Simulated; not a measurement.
# RuTi2S4, PBE with spin-orbit coupling: a self-consistent calculation at fixed positions

Program: an electronic-structure code (development build), plane waves with its own PAW datasets. The cell is a known structure type with other elements put in, at an estimated volume. It was generated, and needn't be a real material.

## Input

Lengths are in Å, energies in eV and positions fractional. Keys for the starting density, mixing and convergence are left out.

```yaml
crystal:
  lattice:
    - [0.0, 3.47959862, 0.0]
    - [6.02678301, 0.0, 0.0]
    - [-3.00283175, 1.73979981, -6.04803342]
  atoms:
    - { symbol: Ru, position: [0.0, 0.0, 0.0], spin: 2, spin_axis: [-0.43064, 0.24951, -0.86735] }
    - { symbol: Ti, position: [0.25, 0.75, 0.5], spin: 1, spin_axis: [-0.43064, 0.24951, -0.86735] }
    - { symbol: Ti, position: [0.75, 0.25, 0.5], spin: 1, spin_axis: [-0.43064, 0.24951, -0.86735] }
    - { symbol: S, position: [0.375, 0.95833, 0.25] }
    - { symbol: S, position: [0.625, 0.04167, 0.75] }
    - { symbol: S, position: [0.875, 0.45833, 0.25] }
    - { symbol: S, position: [0.125, 0.54167, 0.75] }
kpoints:
  mp_grid: { grid: [5, 4, 3], shift: [0.5, 0.5, 0.0] }
magnetization:
  noncollinear: true
  spin_orbit: true
scf:
  occupations: { method: fermi_dirac }
hamiltonian:
  pseudopotentials: { kind: paw_fr }
  xc: pbe
basis:
  ecutwfc: 420
```

## Result

- Free energy: -14495.3951 eV per cell, -2070.7707 eV per atom (its zero depends on the PAW datasets)
- Energy extrapolated to zero smearing: -14495.3144 eV per cell
- Valence electrons: 64
- k-points at the start of the run: 30
- Spin: spinor wavefunctions, with every site's spin moment under 0.01 μB

Electrons near each atom are the smooth valence density's integral over a sphere (radii in Å: Ru 1.40, Ti 1.40, S 1.32). The spheres may overlap, only waves up to 11 Å⁻¹ are summed, and the values aren't ionic charges.

| Atom | Electrons |
|---|---|
| Ru 1 | 15.05 |
| Ti 2 | 10.92 |
| Ti 3 | 10.92 |
| S 4 | 5.45 |
| S 5 | 5.45 |
| S 6 | 5.36 |
| S 7 | 5.36 |

Long-wave Fourier components of the smooth valence density, as its integral over the cell times exp(-iG·r), in electrons:

| h k l | d, Å | Re | Im |
|---|---|---|---|
| 0 0 1 | 6.048 | -6.64 | 0.00 |
| 0 1 0 | 5.398 | 13.3 | 0.00 |
| 0 1 -1 | 5.391 | 13.5 | 0.00 |
| 0 1 1 | 3.354 | 10.5 | 0.00 |
| 0 1 -2 | 3.349 | 10.5 | 0.00 |
| 1 0 1 | 3.344 | 10.5 | 0.00 |
| 1 0 0 | 3.344 | 10.5 | 0.00 |
| 0 0 2 | 3.024 | 13.7 | 0.00 |
| 1 -1 1 | 3.013 | 19.0 | 0.00 |
| 1 1 0 | 3.013 | 19.0 | 0.00 |
| 0 2 -1 | 3.013 | 18.9 | 0.00 |
| 0 2 0 | 2.699 | 2.81 | 0.00 |
| 1 1 1 | 2.698 | -11.8 | 0.00 |
| 1 -1 0 | 2.698 | -11.8 | 0.00 |

This state isn't known to be the ground state.
